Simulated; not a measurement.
# Si2Ho, a composed functional: a self-consistent calculation at fixed positions

Program: an electronic-structure code (development build), plane waves with its own PAW datasets. The cell is a known structure type with other elements put in, at an estimated volume. It was generated, and needn't be a real material.

## Input

Lengths are in Å, energies in eV and positions fractional. Keys for the starting density, mixing and convergence are left out.

```yaml
crystal:
  lattice:
    - [1.96213, 3.398506, 0.0]
    - [-1.96213, 3.398506, 0.0]
    - [0.0, 0.0, 4.162434]
  atoms:
    - { symbol: Si, position: [0.3333, 0.3334, 0.5] }
    - { symbol: Si, position: [0.6666, 0.6667, 0.5] }
    - { symbol: Ho, position: [0.0, 0.0, 0.0] }
kpoints:
  mp_grid: { grid: [5, 5, 4], shift: [0.0, 0.0, 0.5] }
magnetization:
  spin_polarized: false
scf:
  occupations: { method: fermi_dirac }
  lower_state_search: "off"
hamiltonian:
  pseudopotentials: { kind: paw }
  xc: { exchange: { b88: 0.34, rpbe: 0.66 }, correlation: lyp }
basis:
  ecutwfc: 420
```

## Result

- Free energy: -12606.3522 eV per cell, -4202.1174 eV per atom (its zero depends on the PAW datasets)
- Energy extrapolated to zero smearing: -12606.0608 eV per cell
- Valence electrons: 29
- k-points at the start of the run: 18
- Spin: not polarised

Electrons near each atom are the smooth valence density's integral over a sphere (radii in Å: Si 1.40, Ho 1.40). The spheres may overlap, only waves up to 11 Å⁻¹ are summed, and the values aren't ionic charges.

| Atom | Electrons |
|---|---|
| Si 1 | 3.81 |
| Si 2 | 3.81 |
| Ho 3 | 19.04 |

Long-wave Fourier components of the smooth valence density, as its integral over the cell times exp(-iG·r), in electrons:

| h k l | d, Å | Re | Im |
|---|---|---|---|
| 0 0 1 | 4.162 | 12.1 | 0.00 |
| 0 1 0 | 3.398 | 13.2 | 0.00 |
| 1 0 0 | 3.398 | 13.2 | 0.00 |
| 1 1 0 | 3.398 | 13.2 | 0.00 |
| 0 1 1 | 2.632 | 13.1 | 0.00 |
| 0 1 -1 | 2.632 | 13.1 | 0.00 |
| 1 0 1 | 2.632 | 13.1 | 0.00 |
| 1 0 -1 | 2.632 | 13.1 | 0.00 |
| 1 1 1 | 2.632 | 13.1 | 0.00 |
| 1 1 -1 | 2.632 | 13.1 | 0.00 |
| 0 0 2 | 2.081 | 10.0 | 0.00 |
| 1 -1 0 | 1.962 | 9.19 | 0.00 |
| 1 2 0 | 1.962 | 9.19 | 0.00 |
| 2 1 0 | 1.962 | 9.19 | 0.00 |

This state isn't known to be the ground state.
